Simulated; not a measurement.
# SrB2Cd2, PBE: a self-consistent calculation at fixed positions

Program: an electronic-structure code (development build), plane waves with its own PAW datasets. The cell is a known structure type with other elements put in, then strained and with its atoms displaced. It was generated, and needn't be a real material.

## Input

Lengths are in Å, energies in eV and positions fractional. Keys for the starting density, mixing and convergence are left out.

```yaml
crystal:
  lattice:
    - [0.016348, 4.237719, 0.027781]
    - [4.271863, 0.016348, 0.018843]
    - [2.120076, 2.091606, -5.24598]
  atoms:
    - { symbol: Sr, position: [0.976788, 0.994449, 0.996102] }
    - { symbol: B, position: [0.397255, 0.394491, 0.216375] }
    - { symbol: B, position: [0.605187, 0.629721, 0.801434] }
    - { symbol: Cd, position: [0.752238, 0.282323, 0.489968] }
    - { symbol: Cd, position: [0.246012, 0.777869, 0.472535] }
kpoints:
  mp_grid: { grid: [5, 5, 4], shift: [0.5, 0.0, 0.0] }
magnetization:
  spin_polarized: false
scf:
  occupations: { method: fermi_dirac }
  lower_state_search: "off"
hamiltonian:
  pseudopotentials: { kind: paw }
  xc: pbe
basis:
  ecutwfc: 420
```

## Result

- Free energy: -20362.7232 eV per cell, -4072.5446 eV per atom (its zero depends on the PAW datasets)
- Energy extrapolated to zero smearing: -20362.6963 eV per cell
- Valence electrons: 56
- k-points at the start of the run: 51
- Spin: not polarised

Electrons near each atom are the smooth valence density's integral over a sphere (radii in Å: Sr 1.40, B 1.15, Cd 1.40). The spheres may overlap, only waves up to 11 Å⁻¹ are summed, and the values aren't ionic charges.

| Atom | Electrons |
|---|---|
| Sr 1 | 8.07 |
| B 2 | 2.37 |
| B 3 | 2.28 |
| Cd 4 | 18.83 |
| Cd 5 | 18.83 |

Long-wave Fourier components of the smooth valence density, as its integral over the cell times exp(-iG·r), in electrons:

| h k l | d, Å | Re | Im |
|---|---|---|---|
| 0 0 1 | 5.269 | -25.6 | -3.96 |
| 0 1 0 | 3.971 | 2.81 | 0.51 |
| 1 0 0 | 3.950 | 3.56 | 0.91 |
| 0 1 1 | 3.946 | 4.97 | 0.66 |
| 1 0 1 | 3.913 | 0.60 | 0.95 |
| 1 1 1 | 3.020 | -19.7 | 2.34 |
| 1 -1 0 | 2.997 | -19.2 | -4.52 |
| 0 1 -1 | 2.725 | 4.14 | 0.30 |
| 1 0 -1 | 2.722 | 5.78 | 0.41 |
| 0 1 2 | 2.701 | 1.59 | 0.09 |
| 1 0 2 | 2.687 | 7.85 | 1.45 |
| 1 1 0 | 2.638 | 28.2 | -3.78 |
| 0 0 2 | 2.634 | 25.7 | 6.04 |
| 1 -1 -1 | 2.608 | 28.6 | 2.29 |

This state isn't known to be the ground state.
